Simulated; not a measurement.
# NSnCa3, a composed functional: a self-consistent calculation at fixed positions

Program: an electronic-structure code (development build), plane waves with its own PAW datasets. The cell matches entry 1527235 of the Crystallography Open Database, at 1.023 times its volume per atom.

## Input

Lengths are in Å, energies in eV and positions fractional. Keys for the starting density, mixing and convergence are left out.

```yaml
crystal:
  lattice:
    - [4.983299, 0.0, 0.0]
    - [0.0, 4.983299, 0.0]
    - [0.0, 0.0, 4.983299]
  atoms:
    - { symbol: "N", position: [0.0, 0.0, 0.0] }
    - { symbol: Sn, position: [0.5, 0.5, 0.5] }
    - { symbol: Ca, position: [0.0, 0.5, 0.5] }
    - { symbol: Ca, position: [0.5, 0.0, 0.5] }
    - { symbol: Ca, position: [0.5, 0.5, 0.0] }
kpoints:
  mp_grid: { grid: [2, 2, 2], shift: [0, 0, 0] }
magnetization:
  spin_polarized: false
scf:
  occupations: { method: fermi_dirac }
hamiltonian:
  pseudopotentials: { kind: paw }
  xc: { exchange: pbe, correlation: pbe, exx: { coeff: 0.329 } }
basis:
  ecutwfc: 420
```

## Result

The hybrid ran on the mesh above. Its free energy and density were then corrected to a 4×4×4 mesh, by adding the change that a PBE run showed between the two meshes.

- Free energy: -11857.8699 eV per cell, -2371.5740 eV per atom (its zero depends on the PAW datasets)
- Valence electrons: 49
- k-points at the start of the run: 4
- Spin: not polarised

Electrons near each atom are the smooth valence density's integral over a sphere (radii in Å: N 1.02, Sn 1.40, Ca 1.40). The spheres may overlap, only waves up to 11 Å⁻¹ are summed, and the values aren't ionic charges.

| Atom | Electrons |
|---|---|
| N 1 | 4.27 |
| Sn 2 | 13.24 |
| Ca 3 | 8.73 |
| Ca 4 | 8.73 |
| Ca 5 | 8.73 |

Long-wave Fourier components of the smooth valence density, as its integral over the cell times exp(-iG·r), in electrons:

| h k l | d, Å | Re | Im |
|---|---|---|---|
| 0 0 1 | 4.983 | -14.5 | 0.00 |
| 0 1 0 | 4.983 | -14.5 | 0.00 |
| 1 0 0 | 4.983 | -14.5 | 0.00 |
| 0 1 1 | 3.524 | 7.16 | 0.00 |
| 0 1 -1 | 3.524 | 7.16 | 0.00 |
| 1 0 1 | 3.524 | 7.16 | 0.00 |
| 1 0 -1 | 3.524 | 7.16 | 0.00 |
| 1 1 0 | 3.524 | 7.16 | 0.00 |
| 1 -1 0 | 3.524 | 7.16 | 0.00 |
| 1 1 1 | 2.877 | 11.6 | 0.00 |
| 1 1 -1 | 2.877 | 11.6 | 0.00 |
| 1 -1 1 | 2.877 | 11.6 | 0.00 |
| 1 -1 -1 | 2.877 | 11.6 | 0.00 |
| 0 0 2 | 2.492 | 23.5 | 0.00 |

This state isn't known to be the ground state.
